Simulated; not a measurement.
# N4Be4Y2, r2SCAN: a self-consistent calculation at fixed positions

Program: an electronic-structure code (development build), plane waves with its own PAW datasets. The cell is a known structure type with other elements put in, then strained and with its atoms displaced. It was generated, and needn't be a real material.

## Input

Lengths are in Å, energies in eV and positions fractional. Keys for the starting density, mixing and convergence are left out.

```yaml
crystal:
  lattice:
    - [-2.755903, 2.784307, 3.513649]
    - [2.689701, -2.823146, 3.491528]
    - [2.766542, 2.833785, -3.545046]
  atoms:
    - { symbol: "N", position: [0.316641, 0.835092, 0.161377] }
    - { symbol: "N", position: [0.822394, 0.6747, 0.505922] }
    - { symbol: "N", position: [0.656998, 0.150639, 0.818677] }
    - { symbol: "N", position: [0.181724, 0.350005, 0.510504] }
    - { symbol: Be, position: [0.874385, 0.369999, 0.261394] }
    - { symbol: Be, position: [0.387422, 0.110892, 0.493738] }
    - { symbol: Be, position: [0.116242, 0.613592, 0.767674] }
    - { symbol: Be, position: [0.607002, 0.867779, 0.499245] }
    - { symbol: "Y", position: [0.249435, 0.230052, 0.974451] }
    - { symbol: "Y", position: [0.745331, 0.746375, 0.984577] }
kpoints:
  mp_grid: { grid: [4, 4, 5], shift: [0.0, 0.5, 0.0] }
magnetization:
  spin_polarized: false
scf:
  occupations: { method: methfessel_paxton, width: 0.1267 }
  lower_state_search: "off"
hamiltonian:
  pseudopotentials: { kind: paw }
  xc: r2scan
basis:
  ecutwfc: 500
```

## Result

- Free energy: -9642.7893 eV per cell, -964.2789 eV per atom (its zero depends on the PAW datasets)
- Energy extrapolated to zero smearing: -9642.7886 eV per cell
- Valence electrons: 50
- k-points at the start of the run: 40
- Spin: not polarised

Electrons near each atom are the smooth valence density's integral over a sphere (radii in Å: N 1.02, Be 1.31, Y 1.40). The spheres may overlap, only waves up to 11 Å⁻¹ are summed, and the values aren't ionic charges.

| Atom | Electrons |
|---|---|
| N 1 | 5.19 |
| N 2 | 5.08 |
| N 3 | 5.15 |
| N 4 | 5.07 |
| Be 5 | 3.64 |
| Be 6 | 4.39 |
| Be 7 | 4.07 |
| Be 8 | 4.38 |
| Y 9 | 8.90 |
| Y 10 | 8.91 |

Long-wave Fourier components of the smooth valence density, as its integral over the cell times exp(-iG·r), in electrons:

| h k l | d, Å | Re | Im |
|---|---|---|---|
| 0 1 -1 | 4.406 | 0.49 | 0.13 |
| 1 0 0 | 4.359 | -0.75 | -0.37 |
| 1 0 -1 | 4.345 | 0.51 | -0.19 |
| 0 1 0 | 4.264 | 0.99 | 0.64 |
| 0 0 1 | 3.921 | 7.20 | 2.42 |
| 1 -1 0 | 3.906 | 7.60 | -0.76 |
| 1 1 -1 | 3.502 | 6.46 | 1.10 |
| 1 -1 1 | 2.809 | 2.36 | 0.26 |
| 1 -1 -1 | 2.728 | 3.18 | -2.09 |
| 1 1 -2 | 2.640 | -12.9 | 1.40 |
| 2 0 -1 | 2.615 | -12.1 | 0.18 |
| 0 2 -1 | 2.600 | -12.9 | -0.79 |
| 1 1 0 | 2.584 | -12.7 | 0.09 |
| 0 1 -2 | 2.369 | -7.62 | 0.58 |

This state isn't known to be the ground state.
